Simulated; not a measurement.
# KCrF3, PBE: a self-consistent calculation at fixed positions

Program: an electronic-structure code (development build), plane waves with its own PAW datasets. The cell is a known structure type with other elements put in, then strained and with its atoms displaced. It was generated, and needn't be a real material.

## Input

Lengths are in Å, energies in eV and positions fractional. Keys for the starting density, mixing and convergence are left out.

```yaml
crystal:
  lattice:
    - [3.913674, 0.09119, 0.068162]
    - [0.09119, 3.933479, 0.008903]
    - [0.068162, 0.008903, 3.862784]
  atoms:
    - { symbol: K, position: [0.501495, 0.49169, 0.491469] }
    - { symbol: Cr, position: [0.99403, 0.00165, 0.967628] }
    - { symbol: F, position: [0.503925, 0.989349, 0.009017] }
    - { symbol: F, position: [0.973302, 0.514673, 0.006441] }
    - { symbol: F, position: [0.991167, 0.036982, 0.489318] }
kpoints:
  mp_grid: { grid: [5, 5, 5], shift: [0.0, 0.0, 0.0] }
magnetization:
  spin_polarized: false
scf:
  occupations: { method: gaussian, width: 0.0209 }
  lower_state_search: "off"
hamiltonian:
  pseudopotentials: { kind: paw }
  xc: pbe
basis:
  ecutwfc: 420
```

## Result

- Free energy: -7342.1945 eV per cell, -1468.4389 eV per atom (its zero depends on the PAW datasets)
- Energy extrapolated to zero smearing: -7342.1924 eV per cell
- Valence electrons: 44
- k-points at the start of the run: 63
- Spin: not polarised

Electrons near each atom are the smooth valence density's integral over a sphere (radii in Å: K 1.40, Cr 1.40, F 0.96). The spheres may overlap, only waves up to 11 Å⁻¹ are summed, and the values aren't ionic charges.

| Atom | Electrons |
|---|---|
| K 1 | 7.91 |
| Cr 2 | 14.28 |
| F 3 | 6.78 |
| F 4 | 6.77 |
| F 5 | 6.79 |

Long-wave Fourier components of the smooth valence density, as its integral over the cell times exp(-iG·r), in electrons:

| h k l | d, Å | Re | Im |
|---|---|---|---|
| 0 1 0 | 3.930 | 10.6 | -0.87 |
| 1 0 0 | 3.909 | 10.6 | 1.97 |
| 0 0 1 | 3.861 | 10.5 | 0.85 |
| 1 1 0 | 2.838 | 8.49 | -1.11 |
| 1 0 1 | 2.796 | 8.21 | 2.82 |
| 0 1 1 | 2.759 | 8.25 | 3.83 |
| 0 1 -1 | 2.750 | 8.31 | 0.56 |
| 1 -1 0 | 2.709 | 8.12 | 0.75 |
| 1 0 -1 | 2.700 | 7.91 | -0.78 |
| 1 1 1 | 2.318 | -9.96 | 1.86 |
| 1 1 -1 | 2.257 | -9.45 | -1.19 |
| 1 -1 1 | 2.241 | -9.26 | 0.05 |
| 1 -1 -1 | 2.195 | -9.01 | -2.88 |
| 0 2 0 | 1.965 | 20.6 | -1.80 |

This state isn't known to be the ground state.
